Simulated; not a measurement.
# Pd2Sb2, PBE with spin-orbit coupling: a self-consistent calculation at fixed positions

Program: an electronic-structure code (development build), plane waves with its own PAW datasets. The cell is a known structure type with other elements put in, at an estimated volume. It was generated, and needn't be a real material.

## Input

Lengths are in Å, energies in eV and positions fractional. Keys for the starting density, mixing and convergence are left out.

```yaml
crystal:
  lattice:
    - [2.05791, 3.564404, 0.0]
    - [-2.05791, 3.564404, 0.0]
    - [0.0, 0.0, 5.467477]
  atoms:
    - { symbol: Pd, position: [0.0, 0.0, 0.0], spin: 1, spin_axis: [-0.36429, -0.85675, 0.36506] }
    - { symbol: Pd, position: [0.0, 0.0, 0.5], spin: 1, spin_axis: [-0.36429, -0.85675, 0.36506] }
    - { symbol: Sb, position: [0.3333, 0.3334, 0.25] }
    - { symbol: Sb, position: [0.6666, 0.6667, 0.75] }
kpoints:
  mp_grid: { grid: [5, 5, 4], shift: [0.0, 0.0, 0.5] }
magnetization:
  noncollinear: true
  spin_orbit: true
scf:
  occupations: { method: fermi_dirac, width: 0.0113 }
hamiltonian:
  pseudopotentials: { kind: paw_fr }
  xc: pbe
basis:
  ecutwfc: 420
```

## Result

- Free energy: -26925.2025 eV per cell, -6731.3006 eV per atom (its zero depends on the PAW datasets)
- Energy extrapolated to zero smearing: -26925.2019 eV per cell
- Valence electrons: 66
- k-points at the start of the run: 100
- Spin: spinor wavefunctions, with every site's spin moment under 0.01 μB

Electrons near each atom are the smooth valence density's integral over a sphere (radii in Å: Pd 1.40, Sb 1.40). The spheres may overlap, only waves up to 11 Å⁻¹ are summed, and the values aren't ionic charges.

| Atom | Electrons |
|---|---|
| Pd 1 | 17.49 |
| Pd 2 | 17.49 |
| Sb 3 | 13.15 |
| Sb 4 | 13.15 |

Long-wave Fourier components of the smooth valence density, as its integral over the cell times exp(-iG·r), in electrons:

| h k l | d, Å | Re | Im |
|---|---|---|---|
| 0 1 0 | 3.564 | 16.2 | 0.00 |
| 1 0 0 | 3.564 | 16.2 | 0.00 |
| 1 1 0 | 3.564 | 16.2 | 0.00 |
| 0 1 1 | 2.986 | -15.2 | 0.00 |
| 0 1 -1 | 2.986 | 15.2 | 0.00 |
| 1 0 1 | 2.986 | -15.2 | 0.00 |
| 1 0 -1 | 2.986 | 15.2 | 0.00 |
| 1 1 1 | 2.986 | 15.2 | 0.00 |
| 1 1 -1 | 2.986 | -15.2 | 0.00 |
| 0 0 2 | 2.734 | 5.21 | 0.00 |
| 0 1 2 | 2.169 | 23.0 | 0.00 |
| 0 1 -2 | 2.169 | 23.0 | 0.00 |
| 1 0 2 | 2.169 | 23.0 | 0.00 |
| 1 0 -2 | 2.169 | 23.0 | 0.00 |

This state isn't known to be the ground state.
